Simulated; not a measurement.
# Rb3F6Tl, PBEsol: a self-consistent calculation at fixed positions

Program: an electronic-structure code (development build), plane waves with its own PAW datasets. The cell is strained, with displaced atoms. It was generated, and needn't be a real material.

## Input

Lengths are in Å, energies in eV and positions fractional. Keys for the starting density, mixing and convergence are left out.

```yaml
crystal:
  lattice:
    - [0.07129, 6.653571, -0.099139]
    - [6.627528, 0.07129, 0.062428]
    - [3.304333, 3.434014, -4.812366]
  atoms:
    - { symbol: Rb, position: [0.499412, 0.493298, 0.003196] }
    - { symbol: F, position: [0.215058, 0.207106, 0.578891] }
    - { symbol: F, position: [0.794027, 0.783711, 0.416878] }
    - { symbol: Rb, position: [0.751545, 0.247763, 0.494447] }
    - { symbol: Rb, position: [0.254525, 0.745505, 0.501274] }
    - { symbol: F, position: [0.991515, 0.291762, 0.996337] }
    - { symbol: F, position: [0.289198, 0.998691, 0.997514] }
    - { symbol: F, position: [0.995493, 0.702666, 0.008007] }
    - { symbol: F, position: [0.710432, 0.001894, 0.995247] }
    - { symbol: Tl, position: [0.001189, 0.001734, 0.000563] }
kpoints:
  mp_grid: { grid: [4, 4, 4], shift: [0.5, 0.0, 0.5] }
magnetization:
  spin_polarized: false
scf:
  occupations: { method: gaussian, width: 0.0548 }
  lower_state_search: "off"
hamiltonian:
  pseudopotentials: { kind: paw }
  xc: pbesol
basis:
  ecutwfc: 420
```

## Result

- Free energy: -25753.3296 eV per cell, -2575.3330 eV per atom (its zero depends on the PAW datasets)
- Energy extrapolated to zero smearing: -25753.3296 eV per cell
- Valence electrons: 82
- k-points at the start of the run: 32
- Spin: not polarised

Electrons near each atom are the smooth valence density's integral over a sphere (radii in Å: Rb 1.40, F 0.96, Tl 1.40). The spheres may overlap, only waves up to 11 Å⁻¹ are summed, and the values aren't ionic charges.

| Atom | Electrons |
|---|---|
| Rb 1 | 7.44 |
| F 2 | 6.73 |
| F 3 | 6.73 |
| Rb 4 | 7.46 |
| Rb 5 | 7.46 |
| F 6 | 6.78 |
| F 7 | 6.78 |
| F 8 | 6.75 |
| F 9 | 6.75 |
| Tl 10 | 12.45 |

Long-wave Fourier components of the smooth valence density, as its integral over the cell times exp(-iG·r), in electrons:

| h k l | d, Å | Re | Im |
|---|---|---|---|
| 1 0 1 | 5.542 | 17.4 | 0.24 |
| 0 1 0 | 5.500 | 16.3 | -0.39 |
| 0 1 1 | 5.401 | 17.0 | 0.14 |
| 1 0 0 | 5.388 | 16.7 | 0.37 |
| 0 0 1 | 4.792 | 18.0 | -0.36 |
| 1 1 1 | 4.746 | 10.1 | -0.25 |
| 1 -1 0 | 4.643 | 9.10 | -0.56 |
| 1 -1 1 | 3.394 | 4.87 | -0.20 |
| 1 1 2 | 3.385 | 6.67 | -0.35 |
| 1 1 0 | 3.359 | 5.67 | -0.07 |
| 2 0 1 | 3.325 | 34.9 | -0.41 |
| 0 2 1 | 3.313 | 35.0 | 1.47 |
| 1 -1 -1 | 3.278 | 5.48 | 0.13 |
| 1 0 2 | 2.914 | 2.71 | 0.07 |

This state isn't known to be the ground state.
